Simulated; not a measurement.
# Pb2Cu2F8, PBE: a self-consistent calculation at fixed positions

Program: an electronic-structure code (development build), plane waves with its own PAW datasets. The cell is a known structure type with other elements put in, then strained and with its atoms displaced. It was generated, and needn't be a real material.

## Input

Lengths are in Å, energies in eV and positions fractional. Keys for the starting density, mixing and convergence are left out.

```yaml
crystal:
  lattice:
    - [0.110985, 5.621167, -0.105745]
    - [5.424827, 0.110985, -0.024772]
    - [2.791896, 2.968487, -5.384935]
  atoms:
    - { symbol: Pb, position: [0.271406, 0.224661, 0.513501] }
    - { symbol: Pb, position: [0.758771, 0.758544, 0.480392] }
    - { symbol: Cu, position: [0.47379, 0.978406, 0.005562] }
    - { symbol: Cu, position: [0.029004, 0.509621, 0.949244] }
    - { symbol: F, position: [0.820575, 0.346001, 0.72658] }
    - { symbol: F, position: [0.303309, 0.450703, 0.763197] }
    - { symbol: F, position: [0.470318, 0.949767, 0.725007] }
    - { symbol: F, position: [0.992339, 0.849371, 0.716119] }
    - { symbol: F, position: [0.697915, 0.540746, 0.23954] }
    - { symbol: F, position: [0.188221, 0.714542, 0.241535] }
    - { symbol: F, position: [0.047423, 0.200424, 0.196492] }
    - { symbol: F, position: [0.546022, 0.075363, 0.234618] }
kpoints:
  mp_grid: { grid: [4, 4, 4], shift: [0.5, 0.5, 0.0] }
magnetization:
  spin_polarized: false
scf:
  occupations: { method: fermi_dirac }
  lower_state_search: "off"
hamiltonian:
  pseudopotentials: { kind: paw }
  xc: pbe
basis:
  ecutwfc: 420
```

## Result

- Free energy: -43527.8648 eV per cell, -3627.3221 eV per atom (its zero depends on the PAW datasets)
- Energy extrapolated to zero smearing: -43527.7608 eV per cell
- Valence electrons: 122
- k-points at the start of the run: 32
- Spin: not polarised

Electrons near each atom are the smooth valence density's integral over a sphere (radii in Å: Pb 1.40, Cu 1.40, F 0.96). The spheres may overlap, only waves up to 11 Å⁻¹ are summed, and the values aren't ionic charges.

| Atom | Electrons |
|---|---|
| Pb 1 | 12.00 |
| Pb 2 | 11.90 |
| Cu 3 | 18.87 |
| Cu 4 | 19.94 |
| F 5 | 6.69 |
| F 6 | 6.88 |
| F 7 | 6.74 |
| F 8 | 6.74 |
| F 9 | 6.68 |
| F 10 | 6.78 |
| F 11 | 6.72 |
| F 12 | 6.70 |

Long-wave Fourier components of the smooth valence density, as its integral over the cell times exp(-iG·r), in electrons:

| h k l | d, Å | Re | Im |
|---|---|---|---|
| 0 0 1 | 5.317 | 12.2 | 4.32 |
| 1 0 1 | 5.044 | 4.81 | -1.06 |
| 1 0 0 | 4.889 | 0.18 | -6.72 |
| 0 1 1 | 4.846 | -1.18 | -5.20 |
| 0 1 0 | 4.814 | 2.20 | 2.12 |
| 1 1 1 | 3.980 | -20.1 | -6.96 |
| 1 -1 0 | 3.825 | -23.3 | -3.40 |
| 1 1 2 | 3.237 | -50.6 | -9.02 |
| 1 1 0 | 3.138 | -41.8 | -1.56 |
| 1 -1 1 | 3.135 | -44.7 | 2.11 |
| 1 -1 -1 | 3.075 | -38.9 | 9.43 |
| 1 0 2 | 3.050 | -3.25 | 2.03 |
| 0 1 2 | 2.978 | -0.20 | -10.9 |
| 0 1 -1 | 2.956 | -2.45 | 5.39 |

This state isn't known to be the ground state.
